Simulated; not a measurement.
# EuF3Co, a composed functional: a self-consistent calculation at fixed positions

Program: an electronic-structure code (development build), plane waves with its own PAW datasets. The cell is a crystal's, with a point defect. It was generated, and needn't be a real material.

## Input

Lengths are in Å, energies in eV and positions fractional. Keys for the starting density, mixing and convergence are left out.

```yaml
crystal:
  lattice:
    - [3.905382, 0.013663, -0.001428]
    - [0.013663, 3.911808, 0.015067]
    - [-0.001428, 0.015067, 3.906802]
  atoms:
    - { symbol: Eu, position: [0.966656, 0.029607, 0.020038], spin: 7.0 }
    - { symbol: F, position: [0.988791, 0.499631, 0.485054] }
    - { symbol: F, position: [0.476332, 0.025778, 0.540902] }
    - { symbol: F, position: [0.494136, 0.52012, 0.979046] }
    - { symbol: Co, position: [0.524205, 0.509142, 0.506891], spin: -3.0 }
kpoints:
  mp_grid: { grid: [5, 5, 5], shift: [0, 0, 0] }
magnetization:
  spin_polarized: true
scf:
  occupations: { method: cold, width: 0.2361 }
hamiltonian:
  pseudopotentials: { kind: paw }
  xc:
    exchange: pbe
    correlation: pbe
    exx: { coeff: 0.489, omega: 0.222 }
basis:
  ecutwfc: 420
```

## Result

- Free energy: -16323.1409 eV per cell, -3264.6282 eV per atom (its zero depends on the PAW datasets)
- Energy extrapolated to zero smearing: -16323.1409 eV per cell
- Valence electrons: 55
- k-points at the start of the run: 63
- Spin: collinear
- Total spin moment of the cell: about 5.0 μB

Electrons near each atom are the smooth valence density's integral over a sphere (radii in Å: Eu 1.40, F 0.96, Co 1.39). The spheres may overlap, only waves up to 11 Å⁻¹ are summed, and the values aren't ionic charges. The spin moments are the program's own, from other spheres that don't overlap.

| Atom | Electrons | Spin moment, μB |
|---|---|---|
| Eu 1 | 14.76 | 6.88 |
| F 2 | 6.87 | -0.03 |
| F 3 | 6.85 | -0.04 |
| F 4 | 6.86 | -0.04 |
| Co 5 | 17.76 | -1.77 |

Long-wave Fourier components of the smooth valence density, as its integral over the cell times exp(-iG·r), in electrons:

| h k l | d, Å | Re | Im |
|---|---|---|---|
| 0 1 0 | 3.912 | -8.74 | -1.61 |
| 0 0 1 | 3.907 | -8.44 | 0.90 |
| 1 0 0 | 3.905 | -8.58 | 3.92 |
| 0 1 1 | 2.775 | 16.1 | -1.39 |
| 1 1 0 | 2.773 | 15.9 | -3.15 |
| 1 0 -1 | 2.763 | 15.2 | 4.40 |
| 1 0 1 | 2.761 | 16.0 | -3.94 |
| 1 -1 0 | 2.754 | 15.5 | 1.24 |
| 0 1 -1 | 2.754 | 16.3 | -0.39 |
| 1 1 1 | 2.267 | 10.3 | 1.70 |
| 1 -1 -1 | 2.257 | 8.51 | 6.70 |
| 1 1 -1 | 2.256 | 10.0 | 2.91 |
| 1 -1 1 | 2.245 | 9.70 | 5.71 |
| 0 2 0 | 1.956 | 26.5 | -5.44 |

This state isn't known to be the ground state.
